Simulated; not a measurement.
# N2Sm4S3, PBE: a self-consistent calculation at fixed positions

Program: an electronic-structure code (development build), plane waves with its own PAW datasets. The cell is strained, with displaced atoms. It was generated, and needn't be a real material.

## Input

Lengths are in Å, energies in eV and positions fractional. Keys for the starting density, mixing and convergence are left out.

```yaml
crystal:
  lattice:
    - [0.037394, 3.852279, 0.021961]
    - [6.469514, -1.863205, -0.018108]
    - [0.185712, 1.883921, -7.740268]
  atoms:
    - { symbol: "N", position: [0.271952, 0.929718, 0.356281] }
    - { symbol: "N", position: [0.704625, 0.074778, 0.632351] }
    - { symbol: Sm, position: [0.283809, 0.727792, 0.149945] }
    - { symbol: Sm, position: [0.67942, 0.272563, 0.85818] }
    - { symbol: S, position: [0.396424, 0.569135, 0.79169] }
    - { symbol: S, position: [0.626699, 0.440976, 0.220922] }
    - { symbol: S, position: [0.9987, 0.995405, 0.002684] }
    - { symbol: Sm, position: [0.098552, 0.869258, 0.641992] }
    - { symbol: Sm, position: [0.882745, 0.130669, 0.338005] }
kpoints:
  mp_grid: { grid: [5, 3, 3], shift: [0.0, 0.0, 0.5] }
magnetization:
  spin_polarized: false
scf:
  occupations: { method: fermi_dirac }
  lower_state_search: "off"
hamiltonian:
  pseudopotentials: { kind: paw }
  xc: pbe
basis:
  ecutwfc: 420
```

## Result

- Free energy: -36450.6736 eV per cell, -4050.0748 eV per atom (its zero depends on the PAW datasets)
- Energy extrapolated to zero smearing: -36449.2222 eV per cell
- Valence electrons: 92
- k-points at the start of the run: 23
- Spin: not polarised

Electrons near each atom are the smooth valence density's integral over a sphere (radii in Å: N 1.02, Sm 1.40, S 1.32). The spheres may overlap, only waves up to 11 Å⁻¹ are summed, and the values aren't ionic charges.

| Atom | Electrons |
|---|---|
| N 1 | 4.93 |
| N 2 | 4.85 |
| Sm 3 | 13.91 |
| Sm 4 | 13.81 |
| S 5 | 5.38 |
| S 6 | 5.40 |
| S 7 | 5.46 |
| Sm 8 | 13.83 |
| Sm 9 | 13.85 |

Long-wave Fourier components of the smooth valence density, as its integral over the cell times exp(-iG·r), in electrons:

| h k l | d, Å | Re | Im |
|---|---|---|---|
| 0 0 1 | 7.751 | 2.43 | -1.88 |
| 0 1 0 | 6.486 | 19.0 | 0.33 |
| 0 1 1 | 5.031 | -10.2 | -1.60 |
| 0 1 -1 | 4.919 | -18.5 | -0.16 |
| 0 0 2 | 3.875 | -17.0 | -0.32 |
| 1 0 0 | 3.614 | 5.76 | 0.47 |
| 1 0 1 | 3.607 | -15.8 | -2.55 |
| 1 -1 0 | 3.588 | -14.9 | -2.65 |
| 1 -1 1 | 3.560 | 8.08 | 1.67 |
| 0 1 2 | 3.361 | 30.7 | -0.65 |
| 0 1 -2 | 3.294 | -23.0 | 1.58 |
| 0 2 0 | 3.243 | -7.28 | -0.16 |
| 1 0 -1 | 3.021 | -2.56 | 1.92 |
| 1 -1 -1 | 3.018 | -15.5 | -1.83 |

This state isn't known to be the ground state.
